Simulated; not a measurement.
# B4V4, a composed functional: a self-consistent calculation at fixed positions

Program: an electronic-structure code (development build), plane waves with its own PAW datasets. The cell is strained, with displaced atoms. It was generated, and needn't be a real material.

## Input

Lengths are in Å, energies in eV and positions fractional. Keys for the starting density, mixing and convergence are left out.

```yaml
crystal:
  lattice:
    - [3.162876, 0.007095, -0.034826]
    - [1.572089, -3.8907, 0.069961]
    - [0.066955, 0.127478, -5.943253]
  atoms:
    - { symbol: B, position: [0.432857, 0.156377, 0.374525] }
    - { symbol: B, position: [0.435623, 0.112966, 0.877313] }
    - { symbol: B, position: [0.55578, 0.898398, 0.133324] }
    - { symbol: B, position: [0.56612, 0.863698, 0.621463] }
    - { symbol: V, position: [0.119118, 0.700917, 0.355607] }
    - { symbol: V, position: [0.115264, 0.698117, 0.859709] }
    - { symbol: V, position: [0.869978, 0.279245, 0.119754] }
    - { symbol: V, position: [0.83886, 0.304611, 0.632679] }
kpoints:
  mp_grid: { grid: [6, 5, 3], shift: [0.0, 0.5, 0.0] }
magnetization:
  spin_polarized: false
scf:
  occupations: { method: fermi_dirac }
  lower_state_search: "off"
hamiltonian:
  pseudopotentials: { kind: paw }
  xc: { exchange: rpbe, correlation: pbe }
basis:
  ecutwfc: 420
```

## Result

- Free energy: -12301.1052 eV per cell, -1537.6382 eV per atom (its zero depends on the PAW datasets)
- Energy extrapolated to zero smearing: -12301.0623 eV per cell
- Valence electrons: 64
- k-points at the start of the run: 46
- Spin: not polarised

Electrons near each atom are the smooth valence density's integral over a sphere (radii in Å: B 1.15, V 1.40). The spheres may overlap, only waves up to 11 Å⁻¹ are summed, and the values aren't ionic charges.

| Atom | Electrons |
|---|---|
| B 1 | 3.36 |
| B 2 | 3.42 |
| B 3 | 3.46 |
| B 4 | 3.31 |
| V 5 | 12.81 |
| V 6 | 12.82 |
| V 7 | 12.91 |
| V 8 | 12.81 |

Long-wave Fourier components of the smooth valence density, as the integral over the cell of the density times exp(-iG·r), in electrons:

| h k l | d, Å | Re | Im |
|---|---|---|---|
| 0 0 1 | 5.938 | 0.80 | 0.31 |
| 0 1 0 | 3.892 | -5.96 | -0.50 |
| 0 1 -1 | 3.322 | 1.04 | 0.54 |
| 0 1 1 | 3.191 | 1.09 | -1.85 |
| 0 0 2 | 2.969 | -3.95 | -0.34 |
| 1 0 0 | 2.934 | 17.2 | 1.89 |
| 1 1 0 | 2.926 | 11.6 | 2.13 |
| 1 0 1 | 2.670 | 0.07 | -0.86 |
| 1 1 1 | 2.629 | 0.41 | -0.13 |
| 1 1 -1 | 2.620 | -0.64 | -0.47 |
| 1 0 -1 | 2.592 | 2.47 | 0.10 |
| 0 1 -2 | 2.412 | 24.4 | -1.94 |
| 0 1 2 | 2.312 | -21.6 | -3.36 |
| 1 0 2 | 2.127 | 16.6 | 2.95 |

This state isn't known to be the ground state.
